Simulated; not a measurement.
# Pd2Mg4F2, PBE: a self-consistent calculation at fixed positions

Program: an electronic-structure code (development build), plane waves with its own PAW datasets. The cell is a known structure type with other elements put in, at an estimated volume. It was generated, and needn't be a real material.

## Input

Lengths are in Å, energies in eV and positions fractional. Keys for the starting density, mixing and convergence are left out.

```yaml
crystal:
  lattice:
    - [0.0, 4.311837, 0.0]
    - [4.311837, 0.0, 0.0]
    - [2.155919, 2.155919, -5.171938]
  atoms:
    - { symbol: Pd, position: [0.5, 0.5, 0.0], spin: 1, spin_axis: [-0.39774, -0.83278, -0.38507] }
    - { symbol: Pd, position: [0.25, 0.75, 0.5], spin: 1, spin_axis: [0.85083, 0.50501, -0.14511] }
    - { symbol: Mg, position: [0.1595, 0.1595, 0.681] }
    - { symbol: Mg, position: [0.9095, 0.4095, 0.181] }
    - { symbol: Mg, position: [0.5905, 0.0905, 0.819] }
    - { symbol: Mg, position: [0.8405, 0.8405, 0.319] }
    - { symbol: F, position: [0.0, 0.0, 0.0] }
    - { symbol: F, position: [0.75, 0.25, 0.5] }
kpoints:
  mp_grid: { grid: [5, 5, 4], shift: [0.0, 0.0, 0.0] }
magnetization:
  noncollinear: true
  spin_orbit: false
scf:
  occupations: { method: fermi_dirac }
hamiltonian:
  pseudopotentials: { kind: paw }
  xc: pbe
basis:
  ecutwfc: 420
```

## Result

- Free energy: -23251.4126 eV per cell, -2906.4266 eV per atom (its zero depends on the PAW datasets)
- Energy extrapolated to zero smearing: -23251.3901 eV per cell
- Valence electrons: 90
- k-points at the start of the run: 33
- Spin: spinor wavefunctions, with every site's spin moment under 0.01 μB

Electrons near each atom are the smooth valence density's integral over a sphere (radii in Å: Pd 1.40, Mg 1.40, F 0.96). The spheres may overlap, only waves up to 11 Å⁻¹ are summed, and the values aren't ionic charges.

| Atom | Electrons |
|---|---|
| Pd 1 | 17.57 |
| Pd 2 | 17.57 |
| Mg 3 | 10.65 |
| Mg 4 | 10.65 |
| Mg 5 | 10.65 |
| Mg 6 | 10.65 |
| F 7 | 6.95 |
| F 8 | 6.95 |

Long-wave Fourier components of the smooth valence density, as its integral over the cell times exp(-iG·r), in electrons:

| h k l | d, Å | Re | Im |
|---|---|---|---|
| 0 1 1 | 3.980 | 0.48 | 0.48 |
| 1 0 1 | 3.980 | 0.48 | -0.48 |
| 0 1 0 | 3.980 | 0.48 | -0.48 |
| 1 0 0 | 3.980 | 0.48 | 0.48 |
| 0 1 2 | 2.693 | -18.8 | 18.8 |
| 1 0 2 | 2.693 | -18.8 | -18.8 |
| 0 1 -1 | 2.693 | -18.8 | -18.8 |
| 1 0 -1 | 2.693 | -18.8 | 18.8 |
| 1 1 0 | 2.627 | 19.6 | 0.00 |
| 1 1 2 | 2.627 | 19.6 | 0.00 |
| 1 -1 1 | 2.627 | 19.6 | 0.00 |
| 1 -1 -1 | 2.627 | 19.6 | 0.00 |
| 0 0 2 | 2.586 | 13.2 | 0.00 |
| 0 2 1 | 2.156 | 49.1 | 0.00 |

This state isn't known to be the ground state.
